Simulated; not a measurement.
# LiAl2O6Br, r2SCAN: a self-consistent calculation at fixed positions

Program: an electronic-structure code (development build), plane waves with its own PAW datasets. The cell is a known structure type with other elements put in, at an estimated volume, with no exact symmetry. It was generated, and needn't be a real material.

## Input

Lengths are in Å, energies in eV and positions fractional. Keys for the starting density, mixing and convergence are left out.

```yaml
crystal:
  lattice:
    - [4.95615003, 0.07462588, -0.02168131]
    - [-2.41344785, 4.46011034, -0.04741621]
    - [-0.03042479, -0.09439634, 7.2165512]
  atoms:
    - { symbol: Li, position: [0.013882, 0.03292, 0.988392] }
    - { symbol: Al, position: [0.338646, 0.696611, 0.022943] }
    - { symbol: Al, position: [0.68772, 0.35644, 0.006597] }
    - { symbol: O, position: [0.988217, 0.63659, 0.132966] }
    - { symbol: O, position: [0.377463, 0.354102, 0.157743] }
    - { symbol: O, position: [0.673592, 0.029687, 0.13958] }
    - { symbol: O, position: [0.348254, 0.012407, 0.85348] }
    - { symbol: O, position: [0.628342, 0.669358, 0.848195] }
    - { symbol: O, position: [0.033778, 0.371222, 0.890058] }
    - { symbol: Br, position: [0.983601, 0.033743, 0.501402] }
kpoints:
  mp_grid: { grid: [4, 4, 3], shift: [0.5, 0.0, 0.0] }
magnetization:
  spin_polarized: false
scf:
  occupations: { method: gaussian, width: 0.028 }
  lower_state_search: "off"
hamiltonian:
  pseudopotentials: { kind: paw }
  xc: r2scan
basis:
  ecutwfc: 500
```

## Result

- Free energy: -7483.6685 eV per cell, -748.3669 eV per atom (its zero depends on the PAW datasets)
- Energy extrapolated to zero smearing: -7483.6638 eV per cell
- Valence electrons: 52
- k-points at the start of the run: 24
- Spin: not polarised

Electrons near each atom are the smooth valence density's integral over a sphere (radii in Å: Li 1.40, Al 1.40, O 0.95, Br 1.40). The spheres may overlap, only waves up to 11 Å⁻¹ are summed, and the values aren't ionic charges.

| Atom | Electrons |
|---|---|
| Li 1 | 3.86 |
| Al 2 | 3.51 |
| Al 3 | 3.80 |
| O 4 | 5.67 |
| O 5 | 5.50 |
| O 6 | 5.57 |
| O 7 | 5.47 |
| O 8 | 5.45 |
| O 9 | 5.59 |
| Br 10 | 5.57 |

Long-wave Fourier components of the smooth valence density, as its integral over the cell times exp(-iG·r), in electrons:

| h k l | d, Å | Re | Im |
|---|---|---|---|
| 0 0 1 | 7.215 | 22.7 | -0.72 |
| 0 1 0 | 4.495 | 2.97 | -2.01 |
| 1 0 0 | 4.394 | 3.11 | 0.15 |
| 1 -1 0 | 4.286 | 3.43 | 1.92 |
| 0 1 -1 | 3.860 | -2.31 | -1.46 |
| 1 0 -1 | 3.786 | -4.23 | 0.19 |
| 0 1 1 | 3.772 | -6.32 | 1.01 |
| 1 0 1 | 3.720 | -0.74 | -1.19 |
| 1 -1 1 | 3.694 | -5.32 | 0.81 |
| 1 -1 -1 | 3.676 | -3.50 | -1.10 |
| 0 0 2 | 3.607 | 1.93 | -0.17 |
| 0 1 -2 | 2.849 | 4.19 | -1.97 |
| 1 0 -2 | 2.815 | 4.80 | 0.58 |
| 0 1 2 | 2.779 | 2.60 | -0.81 |

This state isn't known to be the ground state.
